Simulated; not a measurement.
# C4Tb2, PBE +U: a self-consistent calculation at fixed positions

Program: an electronic-structure code (development build), plane waves with its own PAW datasets. The cell matches entry 1528324 of the Crystallography Open Database, at 0.989 times its volume per atom.

## Input

Lengths are in Å, energies in eV and positions fractional. Keys for the starting density, mixing and convergence are left out.

```yaml
crystal:
  lattice:
    - [0.0, 3.66393808, 0.0]
    - [1.83196904, -1.83196904, 3.09113645]
    - [-3.66393808, 0.0, 6.1822729]
  atoms:
    - { symbol: C, position: [0.198, 0.396, 0.198] }
    - { symbol: C, position: [0.698, 0.396, 0.698] }
    - { symbol: C, position: [0.302, 0.604, 0.302] }
    - { symbol: C, position: [0.802, 0.604, 0.802] }
    - { symbol: Tb, position: [0.0, 0.0, 0.0], spin: 6.0 }
    - { symbol: Tb, position: [0.5, 0.0, 0.5], spin: 6.0 }
kpoints:
  mp_grid: { grid: [6, 6, 3], shift: [0.0, 0.5, 0.5] }
magnetization:
  spin_polarized: true
scf:
  occupations: { method: fermi_dirac }
  lower_state_search: full
hamiltonian:
  pseudopotentials: { kind: paw }
  xc: pbe
  hubbard:
    projectors: all-electron-ortho-atomic
    sites: [{ species: Tb, l: f, u_eff: 3.31 }]
basis:
  ecutwfc: 420
```

## Result

- Free energy: -20891.6838 eV per cell, -3481.9473 eV per atom (its zero depends on the PAW datasets)
- Energy extrapolated to zero smearing: -20891.6534 eV per cell
- Valence electrons: 54
- k-points at the start of the run: 54 (the crystal's symmetry wasn't imposed)
- Spin: collinear
- Total spin moment of the cell: about 0.0 μB

Electrons near each atom are the smooth valence density's integral over a sphere (radii in Å: C 1.06, Tb 1.40). The spheres may overlap, only waves up to 11 Å⁻¹ are summed, and the values aren't ionic charges. The spin moments are the program's own, from other spheres that don't overlap.

| Atom | Electrons | Spin moment, μB |
|---|---|---|
| C 1 | 4.27 | 0.01 |
| C 2 | 4.27 | -0.01 |
| C 3 | 4.27 | -0.01 |
| C 4 | 4.27 | 0.01 |
| Tb 5 | 16.78 | -5.91 |
| Tb 6 | 16.78 | 5.91 |

Long-wave Fourier components of the smooth valence density, as its integral over the cell times exp(-iG·r), in electrons:

| h k l | d, Å | Re | Im |
|---|---|---|---|
| 0 0 2 | 3.152 | 16.0 | 0.00 |
| 0 1 0 | 3.152 | 16.0 | 0.00 |
| 1 0 1 | 3.152 | 16.0 | 0.00 |
| 1 -1 -1 | 3.152 | 16.0 | 0.00 |
| 0 1 2 | 3.091 | 25.5 | 0.00 |
| 1 0 -1 | 2.591 | 28.5 | 0.00 |
| 1 -1 1 | 2.591 | 28.5 | 0.00 |
| 1 1 1 | 1.986 | 16.3 | 0.00 |
| 1 -2 -1 | 1.986 | 16.3 | 0.00 |
| 1 -1 -3 | 1.986 | 16.3 | 0.00 |
| 1 0 3 | 1.986 | 16.3 | 0.00 |
| 0 1 -2 | 1.832 | 17.4 | 0.00 |
| 2 -1 0 | 1.832 | 17.4 | 0.00 |
| 0 1 4 | 1.796 | 14.1 | 0.00 |

This state isn't known to be the ground state. An open f shell has many self-consistent states, and a run often ends in a higher one.
